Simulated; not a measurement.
# Tm2V2, r2SCAN +U: a self-consistent calculation at fixed positions

Program: an electronic-structure code (development build), plane waves with its own PAW datasets. The cell is a known structure type with other elements put in, at an estimated volume. It was generated, and needn't be a real material.

## Input

Lengths are in Å, energies in eV and positions fractional. Keys for the starting density, mixing and convergence are left out.

```yaml
crystal:
  lattice:
    - [3.70123943, 0.0, 0.0]
    - [0.0, 3.70123943, 0.0]
    - [0.0, 0.0, 7.40247886]
  atoms:
    - { symbol: Tm, position: [0.5, 0.5, 0.25], spin: 2.0 }
    - { symbol: Tm, position: [0.5, 0.5, 0.75], spin: 2.0 }
    - { symbol: V, position: [0.0, 0.0, 0.0], spin: 2.0 }
    - { symbol: V, position: [0.0, 0.0, 0.5], spin: 2.0 }
kpoints:
  mp_grid: { grid: [5, 5, 3], shift: [0.5, 0.5, 0.5] }
magnetization:
  spin_polarized: true
scf:
  occupations: { method: fermi_dirac }
hamiltonian:
  pseudopotentials: { kind: paw }
  xc: r2scan
  hubbard:
    projectors: all-electron-ortho-atomic
    sites:
      - { species: Tm, l: f, u_eff: 5.69 }
      - { species: V, l: d, u_eff: 4.99 }
basis:
  ecutwfc: 500
```

## Result

- Free energy: -31673.6433 eV per cell, -7918.4108 eV per atom (its zero depends on the PAW datasets)
- Energy extrapolated to zero smearing: -31673.6033 eV per cell
- Valence electrons: 72
- k-points at the start of the run: 38 (the crystal's symmetry wasn't imposed)
- Spin: collinear
- Total spin moment of the cell: about 11.7 μB

Electrons near each atom are the smooth valence density's integral over a sphere (radii in Å: Tm 1.40, V 1.40). The spheres may overlap, only waves up to 11 Å⁻¹ are summed, and the values aren't ionic charges. The spin moments are the program's own, from other spheres that don't overlap.

| Atom | Electrons | Spin moment, μB |
|---|---|---|
| Tm 1 | 20.66 | 2.19 |
| Tm 2 | 20.66 | 2.19 |
| V 3 | 11.68 | 3.03 |
| V 4 | 11.68 | 3.03 |

Long-wave Fourier components of the smooth valence density, as its integral over the cell times exp(-iG·r), in electrons:

| h k l | d, Å | Re | Im |
|---|---|---|---|
| 0 0 2 | 3.701 | -15.7 | 0.00 |
| 0 1 0 | 3.701 | -15.7 | 0.00 |
| 1 0 0 | 3.701 | -15.7 | 0.00 |
| 0 1 2 | 2.617 | 43.3 | 0.00 |
| 0 1 -2 | 2.617 | 43.3 | 0.00 |
| 1 0 2 | 2.617 | 43.3 | 0.00 |
| 1 0 -2 | 2.617 | 43.3 | 0.00 |
| 1 1 0 | 2.617 | 43.3 | 0.00 |
| 1 -1 0 | 2.617 | 43.3 | 0.00 |
| 1 1 2 | 2.137 | -12.0 | 0.00 |
| 1 1 -2 | 2.137 | -12.0 | 0.00 |
| 1 -1 2 | 2.137 | -12.0 | 0.00 |
| 1 -1 -2 | 2.137 | -12.0 | 0.00 |
| 0 1 3 | 2.053 | 0.00 | -0.04 |

This state isn't known to be the ground state. An open f shell has many self-consistent states, and a run often ends in a higher one.
